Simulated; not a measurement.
# Na5SCoO2, PBE: a self-consistent calculation at fixed positions

Program: an electronic-structure code (development build), plane waves with its own PAW datasets. The cell matches entry 1534561 of the Crystallography Open Database, at 0.972 times its volume per atom.

## Input

Lengths are in Å, energies in eV and positions fractional. Keys for the starting density, mixing and convergence are left out.

```yaml
crystal:
  lattice:
    - [4.554104, 0.0, 0.0]
    - [0.0, 4.554104, 0.0]
    - [0.0, 0.0, 7.979117]
  atoms:
    - { symbol: Na, position: [0.0, 0.0, 0.5] }
    - { symbol: S, position: [0.5, 0.5, 0.5] }
    - { symbol: Na, position: [0.0, 0.5, 0.2558] }
    - { symbol: Na, position: [0.5, 0.0, 0.2558] }
    - { symbol: Na, position: [0.0, 0.5, 0.7442] }
    - { symbol: Na, position: [0.5, 0.0, 0.7442] }
    - { symbol: Co, position: [0.0, 0.0, 0.0] }
    - { symbol: O, position: [0.0, 0.0, 0.2187] }
    - { symbol: O, position: [0.0, 0.0, 0.7813] }
kpoints:
  mp_grid: { grid: [4, 4, 3], shift: [0.5, 0.5, 0.0] }
magnetization:
  spin_polarized: false
scf:
  occupations: { method: fermi_dirac }
  lower_state_search: "off"
hamiltonian:
  pseudopotentials: { kind: paw }
  xc: pbe
basis:
  ecutwfc: 420
```

## Result

- Free energy: -14599.1082 eV per cell, -1622.1231 eV per atom (its zero depends on the PAW datasets)
- Energy extrapolated to zero smearing: -14598.9535 eV per cell
- Valence electrons: 80
- k-points at the start of the run: 6
- Spin: not polarised

Electrons near each atom are the smooth valence density's integral over a sphere (radii in Å: Na 1.40, S 1.32, Co 1.39, O 0.95). The spheres may overlap, only waves up to 11 Å⁻¹ are summed, and the values aren't ionic charges.

| Atom | Electrons |
|---|---|
| Na 1 | 8.41 |
| S 2 | 5.26 |
| Na 3 | 8.40 |
| Na 4 | 8.40 |
| Na 5 | 8.40 |
| Na 6 | 8.40 |
| Co 7 | 17.44 |
| O 8 | 5.70 |
| O 9 | 5.70 |

Long-wave Fourier components of the smooth valence density, as its integral over the cell times exp(-iG·r), in electrons:

| h k l | d, Å | Re | Im |
|---|---|---|---|
| 0 0 1 | 7.979 | 3.34 | 0.00 |
| 0 1 0 | 4.554 | 28.8 | 0.00 |
| 1 0 0 | 4.554 | 28.8 | 0.00 |
| 0 0 2 | 3.990 | -13.5 | 0.00 |
| 0 1 1 | 3.955 | 12.8 | 0.00 |
| 0 1 -1 | 3.955 | 12.8 | 0.00 |
| 1 0 1 | 3.955 | 12.8 | 0.00 |
| 1 0 -1 | 3.955 | 12.8 | 0.00 |
| 1 1 0 | 3.220 | 4.85 | 0.00 |
| 1 -1 0 | 3.220 | 4.85 | 0.00 |
| 0 1 2 | 3.001 | 8.08 | 0.00 |
| 0 1 -2 | 3.001 | 8.08 | 0.00 |
| 1 0 2 | 3.001 | 8.08 | 0.00 |
| 1 0 -2 | 3.001 | 8.08 | 0.00 |

This state isn't known to be the ground state.
